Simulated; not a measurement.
# N2K6, a composed functional: a self-consistent calculation at fixed positions

Program: an electronic-structure code (development build), plane waves with its own PAW datasets. The cell matches entry 1529114 of the Crystallography Open Database, at 1.026 times its volume per atom.

## Input

Lengths are in Å, energies in eV and positions fractional. Keys for the starting density, mixing and convergence are left out.

```yaml
crystal:
  lattice:
    - [7.865977, 0.0, 0.0]
    - [-3.932989, 6.81214, 0.0]
    - [0.0, 0.0, 7.658182]
  atoms:
    - { symbol: "N", position: [0.0, 0.0, 0.0] }
    - { symbol: "N", position: [0.0, 0.0, 0.5] }
    - { symbol: K, position: [0.26, 0.0, 0.25] }
    - { symbol: K, position: [0.26, 0.26, 0.75] }
    - { symbol: K, position: [0.0, 0.26, 0.25] }
    - { symbol: K, position: [0.74, 0.0, 0.75] }
    - { symbol: K, position: [0.74, 0.74, 0.25] }
    - { symbol: K, position: [0.0, 0.74, 0.75] }
kpoints:
  mp_grid: { grid: [3, 3, 3], shift: [0.0, 0.0, 0.5] }
magnetization:
  spin_polarized: false
scf:
  occupations: { method: gaussian, width: 0.1204 }
  lower_state_search: "off"
hamiltonian:
  pseudopotentials: { kind: paw }
  xc: { exchange: rpw86, correlation: none }
basis:
  ecutwfc: 420
```

## Result

- Free energy: -9972.4876 eV per cell, -1246.5610 eV per atom (its zero depends on the PAW datasets)
- Energy extrapolated to zero smearing: -9972.4667 eV per cell
- Valence electrons: 64
- k-points at the start of the run: 6
- Spin: not polarised

Electrons near each atom are the smooth valence density's integral over a sphere (radii in Å: N 1.02, K 1.40). The spheres may overlap, only waves up to 11 Å⁻¹ are summed, and the values aren't ionic charges.

| Atom | Electrons |
|---|---|
| N 1 | 4.42 |
| N 2 | 4.42 |
| K 3 | 7.84 |
| K 4 | 7.84 |
| K 5 | 7.84 |
| K 6 | 7.84 |
| K 7 | 7.84 |
| K 8 | 7.84 |

Long-wave Fourier components of the smooth valence density, as its integral over the cell times exp(-iG·r), in electrons:

| h k l | d, Å | Re | Im |
|---|---|---|---|
| 1 -1 0 | 6.812 | 23.6 | 0.00 |
| 1 0 0 | 6.812 | 23.6 | 0.00 |
| 0 1 0 | 6.812 | 23.6 | 0.00 |
| 1 -2 0 | 3.933 | -5.41 | 0.00 |
| 2 -1 0 | 3.933 | -5.41 | 0.00 |
| 1 1 0 | 3.933 | -5.41 | 0.00 |
| 0 0 2 | 3.829 | -27.6 | 0.00 |
| 1 -2 1 | 3.499 | -24.3 | 0.00 |
| 1 -2 -1 | 3.499 | 24.3 | 0.00 |
| 2 -1 1 | 3.499 | 24.3 | 0.00 |
| 2 -1 -1 | 3.499 | -24.3 | 0.00 |
| 1 1 1 | 3.499 | -24.3 | 0.00 |
| 1 1 -1 | 3.499 | 24.3 | 0.00 |
| 2 -2 0 | 3.406 | -3.43 | 0.00 |

This state isn't known to be the ground state.
